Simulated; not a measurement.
# H4O8S2, LDA: a self-consistent calculation at fixed positions

Program: an electronic-structure code (development build), plane waves with its own PAW datasets. The cell is disordered. It was generated, and needn't be a real material.

## Input

Lengths are in Å, energies in eV and positions fractional. Keys for the starting density, mixing and convergence are left out.

```yaml
crystal:
  lattice:
    - [5.663122, 1.527352, 1.12057]
    - [0.332118, 5.643562, -0.687688]
    - [-0.171702, -0.621439, 5.683053]
  atoms:
    - { symbol: H, position: [0.448403, 0.429204, 0.001072] }
    - { symbol: H, position: [0.880479, 0.726853, 0.36205] }
    - { symbol: H, position: [0.802018, 0.110217, 0.729054] }
    - { symbol: H, position: [0.451352, 0.321866, 0.262053] }
    - { symbol: O, position: [0.581873, 0.719336, 0.12396] }
    - { symbol: O, position: [0.626721, 0.07997, 0.443238] }
    - { symbol: O, position: [0.143481, 0.533273, 0.512701] }
    - { symbol: O, position: [0.869551, 0.327085, 0.358457] }
    - { symbol: O, position: [0.938391, 0.948542, 0.988746] }
    - { symbol: O, position: [0.341175, 0.692523, 0.811572] }
    - { symbol: O, position: [0.73965, 0.682977, 0.710332] }
    - { symbol: O, position: [0.444018, 0.062296, 0.95273] }
    - { symbol: S, position: [0.049596, 0.442842, 0.955857] }
    - { symbol: S, position: [0.204751, 0.985106, 0.500254] }
kpoints:
  mp_grid: { grid: [3, 4, 4], shift: [0.0, 0.0, 0.5] }
magnetization:
  spin_polarized: false
scf:
  occupations: { method: fermi_dirac }
  lower_state_search: "off"
hamiltonian:
  pseudopotentials: { kind: paw }
  xc: lda
basis:
  ecutwfc: 420
```

## Result

- Free energy: -6195.0222 eV per cell, -442.5016 eV per atom (its zero depends on the PAW datasets)
- Energy extrapolated to zero smearing: -6194.7986 eV per cell
- Valence electrons: 64
- k-points at the start of the run: 24
- Spin: not polarised

Electrons near each atom are the smooth valence density's integral over a sphere (radii in Å: H 0.66, O 0.95, S 1.32). The spheres may overlap, only waves up to 11 Å⁻¹ are summed, and the values aren't ionic charges.

| Atom | Electrons |
|---|---|
| H 1 | 0.34 |
| H 2 | 0.30 |
| H 3 | 0.31 |
| H 4 | 0.32 |
| O 5 | 5.09 |
| O 6 | 5.12 |
| O 7 | 5.13 |
| O 8 | 5.07 |
| O 9 | 5.08 |
| O 10 | 5.06 |
| O 11 | 5.05 |
| O 12 | 5.10 |
| S 13 | 4.52 |
| S 14 | 4.49 |

Long-wave Fourier components of the smooth valence density, as its integral over the cell times exp(-iG·r), in electrons:

| h k l | d, Å | Re | Im |
|---|---|---|---|
| 1 0 0 | 5.594 | 0.02 | 2.40 |
| 0 0 1 | 5.443 | 1.20 | 3.37 |
| 0 1 0 | 5.238 | 1.72 | 6.74 |
| 1 1 0 | 4.660 | -6.30 | -2.00 |
| 0 1 -1 | 4.449 | 11.8 | 7.38 |
| 1 0 1 | 4.389 | 1.08 | -1.25 |
| 1 1 -1 | 3.678 | 1.54 | -1.69 |
| 1 0 -1 | 3.547 | -9.35 | -0.25 |
| 1 1 1 | 3.416 | -2.25 | -3.59 |
| 0 1 1 | 3.335 | -3.89 | 4.24 |
| 1 -1 0 | 3.320 | -7.12 | 6.75 |
| 1 -1 1 | 3.314 | 10.4 | 3.38 |
| 2 1 0 | 2.892 | 7.14 | -1.48 |
| 2 0 0 | 2.797 | 1.43 | -0.08 |

This state isn't known to be the ground state.
